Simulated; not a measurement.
# ZnCd2, PBE: a self-consistent calculation at fixed positions

Program: an electronic-structure code (development build), plane waves with its own PAW datasets. The cell is a known structure type with other elements put in, then strained and with its atoms displaced. It was generated, and needn't be a real material.

## Input

Lengths are in Å, energies in eV and positions fractional. Keys for the starting density, mixing and convergence are left out.

```yaml
crystal:
  lattice:
    - [3.840627, 0.037306, -0.016218]
    - [-1.888006, 3.028043, 0.057757]
    - [-0.024957, 0.088218, 5.829717]
  atoms:
    - { symbol: Zn, position: [0.943029, 0.910267, 0.97331] }
    - { symbol: Cd, position: [0.337772, 0.599181, 0.237763] }
    - { symbol: Cd, position: [0.737211, 0.411988, 0.754191] }
kpoints:
  mp_grid: { grid: [6, 6, 3], shift: [0.5, 0.5, 0.0] }
magnetization:
  spin_polarized: false
scf:
  occupations: { method: fermi_dirac }
  lower_state_search: "off"
hamiltonian:
  pseudopotentials: { kind: paw }
  xc: pbe
basis:
  ecutwfc: 420
```

## Result

- Free energy: -19825.1801 eV per cell, -6608.3934 eV per atom (its zero depends on the PAW datasets)
- Energy extrapolated to zero smearing: -19825.1650 eV per cell
- Valence electrons: 52
- k-points at the start of the run: 54
- Spin: not polarised

Electrons near each atom are the smooth valence density's integral over a sphere (radii in Å: Zn 1.40, Cd 1.40). The spheres may overlap, only waves up to 11 Å⁻¹ are summed, and the values aren't ionic charges.

| Atom | Electrons |
|---|---|
| Zn 1 | 12.02 |
| Cd 2 | 18.75 |
| Cd 3 | 19.06 |

Long-wave Fourier components of the smooth valence density, as its integral over the cell times exp(-iG·r), in electrons:

| h k l | d, Å | Re | Im |
|---|---|---|---|
| 0 0 1 | 5.827 | 12.4 | 1.83 |
| 1 0 0 | 3.279 | -0.29 | 5.18 |
| 1 -1 0 | 3.219 | 1.19 | -0.28 |
| 0 1 0 | 3.045 | -15.4 | 5.40 |
| 0 0 2 | 2.914 | -18.4 | 1.43 |
| 1 0 1 | 2.869 | -17.5 | 9.42 |
| 1 -1 -1 | 2.847 | -17.0 | 2.65 |
| 1 0 -1 | 2.846 | 31.3 | -4.68 |
| 1 -1 1 | 2.789 | 31.8 | -4.51 |
| 0 1 1 | 2.735 | 18.6 | 5.20 |
| 0 1 -1 | 2.665 | -7.46 | 3.93 |
| 1 0 2 | 2.188 | 9.38 | 3.60 |
| 1 -1 -2 | 2.187 | 9.06 | -4.37 |
| 1 0 -2 | 2.168 | 14.8 | -2.20 |

This state isn't known to be the ground state.
